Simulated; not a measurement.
# MnGa, a composed functional: a self-consistent calculation at fixed positions

Program: an electronic-structure code (development build), plane waves with its own PAW datasets. The cell is a known structure type with other elements put in, at an estimated volume. It was generated, and needn't be a real material.

## Input

Lengths are in Å, energies in eV and positions fractional. Keys for the starting density, mixing and convergence are left out.

```yaml
crystal:
  lattice:
    - [2.92854423, 0.0, 0.0]
    - [0.0, 2.92854423, 0.0]
    - [0.0, 0.0, 2.92854423]
  atoms:
    - { symbol: Mn, position: [0.0, 0.0, 0.0], spin: 4.5 }
    - { symbol: Ga, position: [0.5, 0.5, 0.5] }
kpoints:
  mp_grid: { grid: [6, 6, 6], shift: [0, 0, 0] }
magnetization:
  spin_polarized: true
scf:
  occupations: { method: fermi_dirac }
hamiltonian:
  pseudopotentials: { kind: paw }
  xc:
    exchange: pbe
    correlation: pbe
    exx: { coeff: 0.383, omega: 0.241 }
basis:
  ecutwfc: 420
```

## Result

- Free energy: -7681.3205 eV per cell, -3840.6602 eV per atom (its zero depends on the PAW datasets)
- Energy extrapolated to zero smearing: -7681.3110 eV per cell
- Valence electrons: 28
- k-points at the start of the run: 20
- Spin: collinear
- Total spin moment of the cell: about 3.7 μB

Electrons near each atom are the smooth valence density's integral over a sphere (radii in Å: Mn 1.40, Ga 1.40). The spheres may overlap, only waves up to 11 Å⁻¹ are summed, and the values aren't ionic charges. The spin moments are the program's own, from other spheres that don't overlap.

| Atom | Electrons | Spin moment, μB |
|---|---|---|
| Mn 1 | 14.89 | 3.75 |
| Ga 2 | 12.64 | -0.12 |

Long-wave Fourier components of the smooth valence density, as the integral over the cell of the density times exp(-iG·r), in electrons:

| h k l | d, Å | Re | Im |
|---|---|---|---|
| 0 0 1 | 2.929 | 1.27 | 0.00 |
| 0 1 0 | 2.929 | 1.27 | 0.00 |
| 1 0 0 | 2.929 | 1.27 | 0.00 |
| 0 1 1 | 2.071 | 14.9 | 0.00 |
| 0 1 -1 | 2.071 | 14.9 | 0.00 |
| 1 0 1 | 2.071 | 14.9 | 0.00 |
| 1 0 -1 | 2.071 | 14.9 | 0.00 |
| 1 1 0 | 2.071 | 14.9 | 0.00 |
| 1 -1 0 | 2.071 | 14.9 | 0.00 |
| 1 1 1 | 1.691 | 0.21 | 0.00 |
| 1 1 -1 | 1.691 | 0.21 | 0.00 |
| 1 -1 1 | 1.691 | 0.21 | 0.00 |
| 1 -1 -1 | 1.691 | 0.21 | 0.00 |
| 0 0 2 | 1.464 | 10.4 | 0.00 |

This state isn't known to be the ground state.
